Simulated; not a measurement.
# Ba3Cd2Cl2O5, revPBE: a self-consistent calculation at fixed positions

Program: an electronic-structure code (development build), plane waves with its own PAW datasets. The cell is a known structure type with other elements put in, then strained and with its atoms displaced. It was generated, and needn't be a real material.

## Input

Lengths are in Å, energies in eV and positions fractional. Keys for the starting density, mixing and convergence are left out.

```yaml
crystal:
  lattice:
    - [0.000733, 4.239529, 0.003836]
    - [4.257839, 0.000733, -0.001318]
    - [2.133164, 2.108845, -12.458919]
  atoms:
    - { symbol: Ba, position: [0.518221, 0.493847, 0.011451] }
    - { symbol: Ba, position: [0.425116, 0.314104, 0.31088] }
    - { symbol: Ba, position: [0.606065, 0.704472, 0.696281] }
    - { symbol: Cd, position: [0.070175, 0.110121, 0.837646] }
    - { symbol: Cd, position: [0.939385, 0.967573, 0.155214] }
    - { symbol: Cl, position: [0.247863, 0.197186, 0.586065] }
    - { symbol: Cl, position: [0.821897, 0.784114, 0.402401] }
    - { symbol: O, position: [0.604847, 0.10302, 0.822202] }
    - { symbol: O, position: [0.129775, 0.560728, 0.810978] }
    - { symbol: O, position: [0.432295, 0.929154, 0.190252] }
    - { symbol: O, position: [0.979905, 0.460843, 0.172411] }
    - { symbol: O, position: [0.000683, 0.976074, 0.986617] }
kpoints:
  mp_grid: { grid: [4, 4, 2], shift: [0.5, 0.0, 0.0] }
magnetization:
  spin_polarized: false
scf:
  occupations: { method: fermi_dirac }
  lower_state_search: "off"
hamiltonian:
  pseudopotentials: { kind: paw }
  xc: revpbe
basis:
  ecutwfc: 420
```

## Result

- Free energy: -39404.2199 eV per cell, -3283.6850 eV per atom (its zero depends on the PAW datasets)
- Energy extrapolated to zero smearing: -39404.1374 eV per cell
- Valence electrons: 114
- k-points at the start of the run: 16
- Spin: not polarised

Electrons near each atom are the smooth valence density's integral over a sphere (radii in Å: Ba 1.40, Cd 1.40, Cl 1.28, O 0.95). The spheres may overlap, only waves up to 11 Å⁻¹ are summed, and the values aren't ionic charges.

| Atom | Electrons |
|---|---|
| Ba 1 | 7.35 |
| Ba 2 | 7.45 |
| Ba 3 | 7.51 |
| Cd 4 | 19.49 |
| Cd 5 | 19.02 |
| Cl 6 | 6.25 |
| Cl 7 | 6.26 |
| O 8 | 5.62 |
| O 9 | 5.69 |
| O 10 | 5.62 |
| O 11 | 5.60 |
| O 12 | 5.69 |

Long-wave Fourier components of the smooth valence density, as its integral over the cell times exp(-iG·r), in electrons:

| h k l | d, Å | Re | Im |
|---|---|---|---|
| 0 0 1 | 12.460 | 28.1 | 0.11 |
| 0 0 2 | 6.230 | -23.1 | -0.12 |
| 0 1 1 | 4.197 | 22.1 | -4.71 |
| 0 1 0 | 4.197 | 25.5 | -6.15 |
| 1 0 0 | 4.181 | 21.8 | -1.97 |
| 1 0 1 | 4.178 | 26.8 | -0.19 |
| 0 0 3 | 4.153 | -29.6 | -2.85 |
| 0 1 2 | 3.790 | 4.05 | 0.59 |
| 0 1 -1 | 3.788 | 4.26 | -1.46 |
| 1 0 -1 | 3.779 | 7.47 | 0.67 |
| 1 0 2 | 3.773 | 2.00 | 1.88 |
| 0 1 3 | 3.238 | -13.0 | 10.7 |
| 0 1 -2 | 3.236 | -15.8 | 4.13 |
| 1 0 -2 | 3.232 | -9.08 | 1.75 |

This state isn't known to be the ground state.
